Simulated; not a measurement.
# Ir6Sn5B2, BLYP: a self-consistent calculation at fixed positions

Program: an electronic-structure code (development build), plane waves with its own PAW datasets. The cell is a slab in vacuum. It was generated, and needn't be a real material.

## Input

Lengths are in Å, energies in eV and positions fractional. Keys for the starting density, mixing and convergence are left out.

```yaml
crystal:
  lattice:
    - [5.355918, 0.0, 0.0]
    - [0.488368, 6.570104, 0.0]
    - [0.0, 0.0, 21.14174689]
  atoms:
    - { symbol: Ir, position: [0.296211, 0.200214, 0.47142116] }
    - { symbol: Ir, position: [0.800518, 0.682147, 0.59795186] }
    - { symbol: Ir, position: [0.239868, 0.815254, 0.40204814] }
    - { symbol: Ir, position: [0.782896, 0.198761, 0.46185368] }
    - { symbol: Ir, position: [0.291928, 0.682608, 0.5952053] }
    - { symbol: Ir, position: [0.771312, 0.827322, 0.40232623] }
    - { symbol: Sn, position: [0.51319, 0.555368, 0.47653492] }
    - { symbol: Sn, position: [0.558653, 0.065162, 0.57241741] }
    - { symbol: Sn, position: [0.98275, 0.47508, 0.4030369] }
    - { symbol: Sn, position: [0.039741, 0.343699, 0.55571917] }
    - { symbol: Sn, position: [0.012843, 0.868265, 0.50958293] }
    - { symbol: B, position: [0.031111, 0.065955, 0.40574055] }
    - { symbol: B, position: [0.515569, 0.06938, 0.4052599] }
kpoints:
  mp_grid: { grid: [4, 3, 1], shift: [0.5, 0.5, 0.0] }
magnetization:
  spin_polarized: false
scf:
  occupations: { method: fermi_dirac, width: 0.0154 }
  lower_state_search: "off"
hamiltonian:
  pseudopotentials: { kind: paw }
  xc: blyp
efield:
  axis: 3
  dipole_correction: true
  amplitude: 0.024
basis:
  ecutwfc: 420
```

## Result

- Free energy: -102272.7019 eV per cell, -7867.1309 eV per atom (its zero depends on the PAW datasets)
- Energy extrapolated to zero smearing: -102272.6945 eV per cell
- Valence electrons: 178
- k-points at the start of the run: 6
- Spin: not polarised

Electrons near each atom are the smooth valence density's integral over a sphere (radii in Å: Ir 1.40, Sn 1.40, B 1.15). The spheres may overlap, only waves up to 11 Å⁻¹ are summed, and the values aren't ionic charges.

| Atom | Electrons |
|---|---|
| Ir 1 | 16.63 |
| Ir 2 | 15.94 |
| Ir 3 | 16.39 |
| Ir 4 | 16.76 |
| Ir 5 | 15.88 |
| Ir 6 | 16.42 |
| Sn 7 | 12.43 |
| Sn 8 | 12.29 |
| Sn 9 | 12.55 |
| Sn 10 | 12.56 |
| Sn 11 | 12.70 |
| B 12 | 3.51 |
| B 13 | 3.22 |

Long-wave Fourier components of the smooth valence density, as its integral over the cell times exp(-iG·r), in electrons:

| h k l | d, Å | Re | Im |
|---|---|---|---|
| 0 0 1 | 21.142 | -157 | -8.80 |
| 0 0 2 | 10.571 | 102 | 14.2 |
| 0 0 3 | 7.047 | -36.7 | -15.0 |
| 0 1 0 | 6.570 | 3.80 | 20.4 |
| 0 1 1 | 6.274 | -6.55 | -20.1 |
| 0 1 -1 | 6.274 | -1.65 | -5.20 |
| 0 1 2 | 5.580 | 9.52 | 5.11 |
| 0 1 -2 | 5.580 | 0.03 | -17.9 |
| 1 0 0 | 5.341 | 14.1 | 2.32 |
| 0 0 4 | 5.285 | -16.7 | 12.1 |
| 1 0 1 | 5.178 | -11.0 | -7.61 |
| 1 0 -1 | 5.178 | -12.4 | 4.40 |
| 0 1 3 | 4.806 | -12.0 | 16.6 |
| 0 1 -3 | 4.806 | 1.44 | 37.4 |

This state isn't known to be the ground state.
